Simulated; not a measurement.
# Ag6Se4Rb2, r2SCAN: a self-consistent calculation at fixed positions

Program: an electronic-structure code (development build), plane waves with its own PAW datasets. The cell matches entry 1510035 of the Crystallography Open Database, at 1.043 times its volume per atom.

## Input

Lengths are in Å, energies in eV and positions fractional. Keys for the starting density, mixing and convergence are left out.

```yaml
crystal:
  lattice:
    - [0.0, 4.468937, 0.0]
    - [8.44403, -2.234469, 0.0]
    - [3.640404, 0.0, -8.207299]
  atoms:
    - { symbol: Ag, position: [0.0568, 0.1136, 0.601] }
    - { symbol: Ag, position: [0.9432, 0.8864, 0.399] }
    - { symbol: Se, position: [0.5192, 0.0384, 0.7801] }
    - { symbol: Se, position: [0.4808, 0.9616, 0.2199] }
    - { symbol: Ag, position: [0.5922, 0.1844, 0.3559] }
    - { symbol: Ag, position: [0.4078, 0.8156, 0.6441] }
    - { symbol: Ag, position: [0.6891, 0.3782, 0.5587] }
    - { symbol: Ag, position: [0.3109, 0.6218, 0.4413] }
    - { symbol: Se, position: [0.1993, 0.3986, 0.3029] }
    - { symbol: Se, position: [0.8007, 0.6014, 0.6971] }
    - { symbol: Rb, position: [0.1358, 0.2716, 0.9531] }
    - { symbol: Rb, position: [0.8642, 0.7284, 0.0469] }
kpoints:
  mp_grid: { grid: [4, 3, 3], shift: [0.5, 0.0, 0.0] }
magnetization:
  spin_polarized: false
scf:
  occupations: { method: fermi_dirac }
  lower_state_search: "off"
hamiltonian:
  pseudopotentials: { kind: paw }
  xc: r2scan
basis:
  ecutwfc: 500
```

## Result

- Free energy: -74098.4204 eV per cell, -6174.8684 eV per atom (its zero depends on the PAW datasets)
- Energy extrapolated to zero smearing: -74098.4191 eV per cell
- Valence electrons: 196
- k-points at the start of the run: 18
- Spin: not polarised

Electrons near each atom are the smooth valence density's integral over a sphere (radii in Å: Ag 1.40, Se 1.40, Rb 1.40). The spheres may overlap, only waves up to 11 Å⁻¹ are summed, and the values aren't ionic charges.

| Atom | Electrons |
|---|---|
| Ag 1 | 18.03 |
| Ag 2 | 18.03 |
| Se 3 | 15.05 |
| Se 4 | 15.05 |
| Ag 5 | 18.01 |
| Ag 6 | 18.01 |
| Ag 7 | 18.02 |
| Ag 8 | 18.02 |
| Se 9 | 14.99 |
| Se 10 | 14.99 |
| Rb 11 | 7.45 |
| Rb 12 | 7.45 |

Long-wave Fourier components of the smooth valence density, as its integral over the cell times exp(-iG·r), in electrons:

| h k l | d, Å | Re | Im |
|---|---|---|---|
| 0 0 1 | 8.207 | -73.3 | 0.00 |
| 0 1 0 | 7.719 | 18.4 | 0.00 |
| 0 1 1 | 7.288 | -3.43 | 0.00 |
| 0 1 -1 | 4.744 | 12.6 | 0.00 |
| 0 1 2 | 4.447 | -8.60 | 0.00 |
| 1 0 0 | 4.293 | -18.5 | 0.00 |
| 1 -1 0 | 4.293 | -18.5 | 0.00 |
| 0 2 1 | 4.212 | 23.1 | 0.00 |
| 0 0 2 | 4.104 | -10.8 | 0.00 |
| 1 -1 -1 | 3.993 | -11.5 | 0.00 |
| 1 0 1 | 3.993 | -11.5 | 0.00 |
| 0 2 0 | 3.859 | 4.67 | 0.00 |
| 0 2 2 | 3.644 | -26.5 | 0.00 |
| 1 0 -1 | 3.639 | 16.5 | 0.00 |

This state isn't known to be the ground state.
